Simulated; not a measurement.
# Lu4Zn4, r2SCAN: a self-consistent calculation at fixed positions

Program: an electronic-structure code (development build), plane waves with its own PAW datasets. The cell is a known structure type with other elements put in, at an estimated volume, with no exact symmetry. It was generated, and needn't be a real material.

## Input

Lengths are in Å, energies in eV and positions fractional. Keys for the starting density, mixing and convergence are left out.

```yaml
crystal:
  lattice:
    - [3.53028814, 0.02905424, -3.48107188]
    - [0.03228139, 7.1541211, -0.02582808]
    - [3.58844013, 0.00322715, 3.53922289]
  atoms:
    - { symbol: Lu, position: [0.082525, 0.024731, 0.928746] }
    - { symbol: Lu, position: [0.992802, 0.507806, 0.017291] }
    - { symbol: Lu, position: [0.447845, 0.98138, 0.505192] }
    - { symbol: Lu, position: [0.542552, 0.496299, 0.487612] }
    - { symbol: Zn, position: [0.057035, 0.242779, 0.425645] }
    - { symbol: Zn, position: [0.952106, 0.74535, 0.506891] }
    - { symbol: Zn, position: [0.62754, 0.257546, 0.997248] }
    - { symbol: Zn, position: [0.525955, 0.718789, 0.03091] }
kpoints:
  mp_grid: { grid: [4, 3, 4], shift: [0.0, 0.0, 0.5] }
magnetization:
  spin_polarized: false
scf:
  occupations: { method: fermi_dirac, width: 0.0462 }
  lower_state_search: "off"
hamiltonian:
  pseudopotentials: { kind: paw }
  xc: r2scan
basis:
  ecutwfc: 500
```

## Result

- Free energy: -72278.3187 eV per cell, -9034.7898 eV per atom (its zero depends on the PAW datasets)
- Energy extrapolated to zero smearing: -72278.3031 eV per cell
- Valence electrons: 148
- k-points at the start of the run: 24
- Spin: not polarised

Electrons near each atom are the smooth valence density's integral over a sphere (radii in Å: Lu 1.40, Zn 1.40). The spheres may overlap, only waves up to 11 Å⁻¹ are summed, and the values aren't ionic charges.

| Atom | Electrons |
|---|---|
| Lu 1 | 22.86 |
| Lu 2 | 22.90 |
| Lu 3 | 22.86 |
| Lu 4 | 22.83 |
| Zn 5 | 11.37 |
| Zn 6 | 11.33 |
| Zn 7 | 11.36 |
| Zn 8 | 11.32 |

Long-wave Fourier components of the smooth valence density, as its integral over the cell times exp(-iG·r), in electrons:

| h k l | d, Å | Re | Im |
|---|---|---|---|
| 0 1 0 | 7.154 | -2.93 | -0.47 |
| 0 0 1 | 5.040 | -1.23 | -0.15 |
| 1 0 0 | 4.957 | 1.28 | -2.19 |
| 0 1 1 | 4.122 | -5.91 | 8.02 |
| 0 1 -1 | 4.118 | -2.98 | -18.2 |
| 1 1 0 | 4.097 | -1.54 | -29.3 |
| 1 -1 0 | 4.053 | 1.61 | -17.2 |
| 0 2 0 | 3.577 | 37.3 | -6.44 |
| 1 0 1 | 3.559 | 40.3 | 5.89 |
| 1 0 -1 | 3.510 | 33.5 | -2.04 |
| 1 1 1 | 3.198 | 4.64 | 5.58 |
| 1 -1 1 | 3.175 | -2.74 | 9.38 |
| 1 1 -1 | 3.160 | 7.03 | -8.85 |
| 1 -1 -1 | 3.142 | -18.5 | -0.66 |

This state isn't known to be the ground state.
